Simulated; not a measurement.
# O6B2Gd2, PBE: a self-consistent calculation at fixed positions

Program: an electronic-structure code (development build), plane waves with its own PAW datasets. The cell matches entry 4001742 of the Crystallography Open Database, at 0.978 times its volume per atom.

## Input

Lengths are in Å, energies in eV and positions fractional. Keys for the starting density, mixing and convergence are left out.

```yaml
crystal:
  lattice:
    - [2.042693, 3.538048, 0.0]
    - [-2.042693, 3.538048, 0.0]
    - [0.0, 0.0, 8.529339]
  atoms:
    - { symbol: O, position: [0.148, 0.148, 0.25] }
    - { symbol: O, position: [0.852, 0.296, 0.75] }
    - { symbol: O, position: [0.704, 0.148, 0.25] }
    - { symbol: O, position: [0.852, 0.852, 0.75] }
    - { symbol: O, position: [0.148, 0.704, 0.25] }
    - { symbol: O, position: [0.296, 0.852, 0.75] }
    - { symbol: B, position: [0.3333, 0.3334, 0.25] }
    - { symbol: B, position: [0.6666, 0.6667, 0.75] }
    - { symbol: Gd, position: [0.0, 0.0, 0.0] }
    - { symbol: Gd, position: [0.0, 0.0, 0.5] }
kpoints:
  mp_grid: { grid: [5, 5, 2], shift: [0.0, 0.0, 0.0] }
magnetization:
  spin_polarized: false
scf:
  occupations: { method: fermi_dirac }
  lower_state_search: "off"
hamiltonian:
  pseudopotentials: { kind: paw }
  xc: pbe
basis:
  ecutwfc: 420
```

## Result

- Free energy: -22360.9457 eV per cell, -2236.0946 eV per atom (its zero depends on the PAW datasets)
- Energy extrapolated to zero smearing: -22360.1664 eV per cell
- Valence electrons: 78
- k-points at the start of the run: 18
- Spin: not polarised

Electrons near each atom are the smooth valence density's integral over a sphere (radii in Å: O 0.95, B 1.15, Gd 1.40). The spheres may overlap, only waves up to 11 Å⁻¹ are summed, and the values aren't ionic charges.

| Atom | Electrons |
|---|---|
| O 1 | 5.95 |
| O 2 | 5.95 |
| O 3 | 5.95 |
| O 4 | 5.95 |
| O 5 | 5.95 |
| O 6 | 5.95 |
| B 7 | 6.33 |
| B 8 | 6.33 |
| Gd 9 | 15.93 |
| Gd 10 | 15.93 |

Long-wave Fourier components of the smooth valence density, as its integral over the cell times exp(-iG·r), in electrons:

| h k l | d, Å | Re | Im |
|---|---|---|---|
| 0 0 2 | 4.265 | -8.92 | 0.00 |
| 0 1 0 | 3.538 | 31.2 | 0.00 |
| 1 0 0 | 3.538 | 31.2 | 0.00 |
| 1 1 0 | 3.538 | 31.2 | 0.00 |
| 0 1 1 | 3.268 | -8.53 | 0.00 |
| 0 1 -1 | 3.268 | 8.53 | 0.00 |
| 1 0 1 | 3.268 | -8.53 | 0.00 |
| 1 0 -1 | 3.268 | 8.53 | 0.00 |
| 1 1 1 | 3.268 | 8.53 | 0.00 |
| 1 1 -1 | 3.268 | -8.53 | 0.00 |
| 0 1 2 | 2.723 | 13.1 | 0.00 |
| 0 1 -2 | 2.723 | 13.1 | 0.00 |
| 1 0 2 | 2.723 | 13.1 | 0.00 |
| 1 0 -2 | 2.723 | 13.1 | 0.00 |

This state isn't known to be the ground state.
